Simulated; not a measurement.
# O6Pb2Mg, PBE: a self-consistent calculation at fixed positions

Program: an electronic-structure code (development build), plane waves with its own PAW datasets. The cell is a crystal's, with a point defect. It was generated, and needn't be a real material.

## Input

Lengths are in Å, energies in eV and positions fractional. Keys for the starting density, mixing and convergence are left out.

```yaml
crystal:
  lattice:
    - [-0.008095, 4.086807, 4.10229]
    - [4.054488, 0.019914, 4.074281]
    - [4.069968, 4.074277, 0.004434]
  atoms:
    - { symbol: O, position: [0.711348, 0.272415, 0.228339] }
    - { symbol: O, position: [0.278742, 0.692661, 0.270436] }
    - { symbol: O, position: [0.273964, 0.747957, 0.743023] }
    - { symbol: O, position: [0.739287, 0.251254, 0.75137] }
    - { symbol: O, position: [0.289676, 0.270614, 0.713974] }
    - { symbol: O, position: [0.777273, 0.733551, 0.281511] }
    - { symbol: Pb, position: [0.239865, 0.257521, 0.304093] }
    - { symbol: Pb, position: [0.731295, 0.74352, 0.732726] }
    - { symbol: Mg, position: [0.01597, 0.008713, 0.975385] }
kpoints:
  mp_grid: { grid: [4, 4, 4], shift: [0.0, 0.0, 0.0] }
magnetization:
  spin_polarized: false
scf:
  occupations: { method: fermi_dirac }
  lower_state_search: "off"
hamiltonian:
  pseudopotentials: { kind: paw }
  xc: pbe
basis:
  ecutwfc: 420
```

## Result

- Free energy: -29126.9456 eV per cell, -3236.3273 eV per atom (its zero depends on the PAW datasets)
- Energy extrapolated to zero smearing: -29126.6207 eV per cell
- Valence electrons: 74
- k-points at the start of the run: 36
- Spin: not polarised

Electrons near each atom are the smooth valence density's integral over a sphere (radii in Å: O 0.95, Pb 1.40, Mg 1.40). The spheres may overlap, only waves up to 11 Å⁻¹ are summed, and the values aren't ionic charges.

| Atom | Electrons |
|---|---|
| O 1 | 5.34 |
| O 2 | 5.30 |
| O 3 | 5.37 |
| O 4 | 5.35 |
| O 5 | 5.32 |
| O 6 | 5.36 |
| Pb 7 | 11.69 |
| Pb 8 | 11.67 |
| Mg 9 | 9.57 |

Long-wave Fourier components of the smooth valence density, as its integral over the cell times exp(-iG·r), in electrons:

| h k l | d, Å | Re | Im |
|---|---|---|---|
| 1 0 0 | 4.723 | 3.86 | -0.79 |
| 1 1 1 | 4.711 | 16.6 | -0.05 |
| 0 0 1 | 4.704 | 1.22 | 1.92 |
| 0 1 0 | 4.680 | 3.36 | -0.71 |
| 1 1 0 | 4.086 | -0.50 | 0.39 |
| 1 0 1 | 4.071 | -0.56 | 1.54 |
| 0 1 1 | 4.066 | -0.14 | 3.80 |
| 2 1 1 | 2.895 | 12.2 | 4.63 |
| 1 0 -1 | 2.891 | 12.5 | 3.43 |
| 1 1 2 | 2.879 | 10.5 | -3.51 |
| 1 -1 0 | 2.874 | 13.4 | 0.30 |
| 1 2 1 | 2.874 | 11.7 | 2.91 |
| 0 1 -1 | 2.872 | 13.0 | -2.99 |
| 2 1 0 | 2.471 | 5.85 | -2.13 |

This state isn't known to be the ground state.
